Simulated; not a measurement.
# Ag2F6Rb2, a composed functional: a self-consistent calculation at fixed positions

Program: an electronic-structure code (development build), plane waves with its own PAW datasets. The cell is strained, with displaced atoms. It was generated, and needn't be a real material.

## Input

Lengths are in Å, energies in eV and positions fractional. Keys for the starting density, mixing and convergence are left out.

```yaml
crystal:
  lattice:
    - [-3.09224, 3.128236, 4.122938]
    - [3.101977, -3.142028, 4.140599]
    - [3.09217, 3.141959, -4.13329]
  atoms:
    - { symbol: Ag, position: [0.534214, 0.039946, 0.51443] }
    - { symbol: Ag, position: [0.019638, 0.520949, 0.518434] }
    - { symbol: F, position: [0.757628, 0.319308, 0.524037] }
    - { symbol: F, position: [0.215829, 0.697545, 0.470915] }
    - { symbol: Rb, position: [0.235704, 0.194903, 0.003672] }
    - { symbol: Rb, position: [0.745852, 0.792437, 0.006913] }
    - { symbol: F, position: [0.72785, 0.215102, 0.971189] }
    - { symbol: F, position: [0.203975, 0.237328, 0.471851] }
    - { symbol: F, position: [0.285406, 0.800639, 0.057075] }
    - { symbol: F, position: [0.761432, 0.723594, 0.480357] }
kpoints:
  mp_grid: { grid: [4, 4, 4], shift: [0.0, 0.5, 0.5] }
magnetization:
  spin_polarized: false
scf:
  occupations: { method: methfessel_paxton, width: 0.0211 }
  lower_state_search: "off"
hamiltonian:
  pseudopotentials: { kind: paw }
  xc: { exchange: r2scan, correlation: pbe }
basis:
  ecutwfc: 500
```

## Result

- Free energy: -26622.6804 eV per cell, -2662.2680 eV per atom (its zero depends on the PAW datasets)
- Energy extrapolated to zero smearing: -26622.6803 eV per cell
- Valence electrons: 98
- k-points at the start of the run: 32
- Spin: not polarised

Electrons near each atom are the smooth valence density's integral over a sphere (radii in Å: Ag 1.40, F 0.96, Rb 1.40). The spheres may overlap, only waves up to 11 Å⁻¹ are summed, and the values aren't ionic charges.

| Atom | Electrons |
|---|---|
| Ag 1 | 18.14 |
| Ag 2 | 18.74 |
| F 3 | 6.78 |
| F 4 | 6.84 |
| Rb 5 | 7.49 |
| Rb 6 | 7.48 |
| F 7 | 6.75 |
| F 8 | 6.73 |
| F 9 | 6.76 |
| F 10 | 6.72 |

Long-wave Fourier components of the smooth valence density, as the integral over the cell of the density times exp(-iG·r), in electrons:

| h k l | d, Å | Re | Im |
|---|---|---|---|
| 0 1 -1 | 5.003 | 7.55 | 2.35 |
| 1 0 0 | 4.987 | 2.22 | 1.99 |
| 0 1 0 | 4.962 | 1.73 | -1.72 |
| 1 0 -1 | 4.951 | -0.10 | -1.65 |
| 1 -1 0 | 4.407 | -31.5 | -2.41 |
| 0 0 1 | 4.407 | -31.2 | -0.45 |
| 1 1 -1 | 4.132 | 31.0 | -8.15 |
| 1 -1 1 | 3.135 | 23.4 | -1.12 |
| 1 -1 -1 | 3.097 | 22.5 | 5.66 |
| 0 2 -1 | 3.020 | -21.7 | 6.16 |
| 1 1 -2 | 3.015 | -21.7 | 4.24 |
| 1 1 0 | 3.013 | -22.4 | 4.95 |
| 2 0 -1 | 3.008 | -22.4 | 6.90 |
| 1 -2 1 | 2.653 | 1.18 | 0.89 |

This state isn't known to be the ground state.
